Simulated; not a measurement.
# Hf2Ge4, r2SCAN: a self-consistent calculation at fixed positions

Program: an electronic-structure code (development build), plane waves with its own PAW datasets. The cell is a slab in vacuum. It was generated, and needn't be a real material.

## Input

Lengths are in Å, energies in eV and positions fractional. Keys for the starting density, mixing and convergence are left out.

```yaml
crystal:
  lattice:
    - [7.849234, 0.0, 0.0]
    - [0.138639, 3.815126, 0.0]
    - [0.0, 0.0, 19.99885581]
  atoms:
    - { symbol: Hf, position: [0.793236, 0.764175, 0.42502432] }
    - { symbol: Hf, position: [0.309065, 0.242057, 0.57497569] }
    - { symbol: Ge, position: [0.573157, 0.752467, 0.54819891] }
    - { symbol: Ge, position: [0.530628, 0.258423, 0.44467632] }
    - { symbol: Ge, position: [0.177118, 0.752717, 0.48916454] }
    - { symbol: Ge, position: [0.959742, 0.233805, 0.50695433] }
kpoints:
  mp_grid: { grid: [3, 5, 1], shift: [0.0, 0.5, 0.0] }
magnetization:
  spin_polarized: false
scf:
  occupations: { method: fermi_dirac }
  lower_state_search: "off"
hamiltonian:
  pseudopotentials: { kind: paw }
  xc: r2scan
efield:
  axis: 3
  dipole_correction: true
basis:
  ecutwfc: 500
```

## Result

- Free energy: -48672.7653 eV per cell, -8112.1276 eV per atom (its zero depends on the PAW datasets)
- Energy extrapolated to zero smearing: -48672.6437 eV per cell
- Valence electrons: 108
- k-points at the start of the run: 8
- Spin: not polarised

Electrons near each atom are the smooth valence density's integral over a sphere (radii in Å: Hf 1.40, Ge 1.40). The spheres may overlap, only waves up to 11 Å⁻¹ are summed, and the values aren't ionic charges.

| Atom | Electrons |
|---|---|
| Hf 1 | 23.73 |
| Hf 2 | 23.77 |
| Ge 3 | 12.76 |
| Ge 4 | 12.74 |
| Ge 5 | 12.92 |
| Ge 6 | 12.91 |

Long-wave Fourier components of the smooth valence density, as its integral over the cell times exp(-iG·r), in electrons:

| h k l | d, Å | Re | Im |
|---|---|---|---|
| 0 0 1 | 19.999 | -99.8 | -0.93 |
| 0 0 2 | 9.999 | 77.4 | 1.61 |
| 1 0 0 | 7.844 | -8.46 | 0.61 |
| 1 0 1 | 7.302 | 25.4 | -5.87 |
| 1 0 -1 | 7.302 | -11.7 | 5.59 |
| 0 0 3 | 6.666 | -47.2 | -1.88 |
| 1 0 2 | 6.172 | -34.2 | 8.74 |
| 1 0 -2 | 6.172 | 29.5 | -11.1 |
| 1 0 3 | 5.080 | 32.5 | -8.55 |
| 1 0 -3 | 5.080 | -40.4 | 14.6 |
| 0 0 4 | 5.000 | 16.4 | 1.69 |
| 1 0 4 | 4.216 | -21.1 | 5.48 |
| 1 0 -4 | 4.216 | 42.5 | -15.5 |
| 0 0 5 | 4.000 | 8.49 | -1.13 |

This state isn't known to be the ground state.
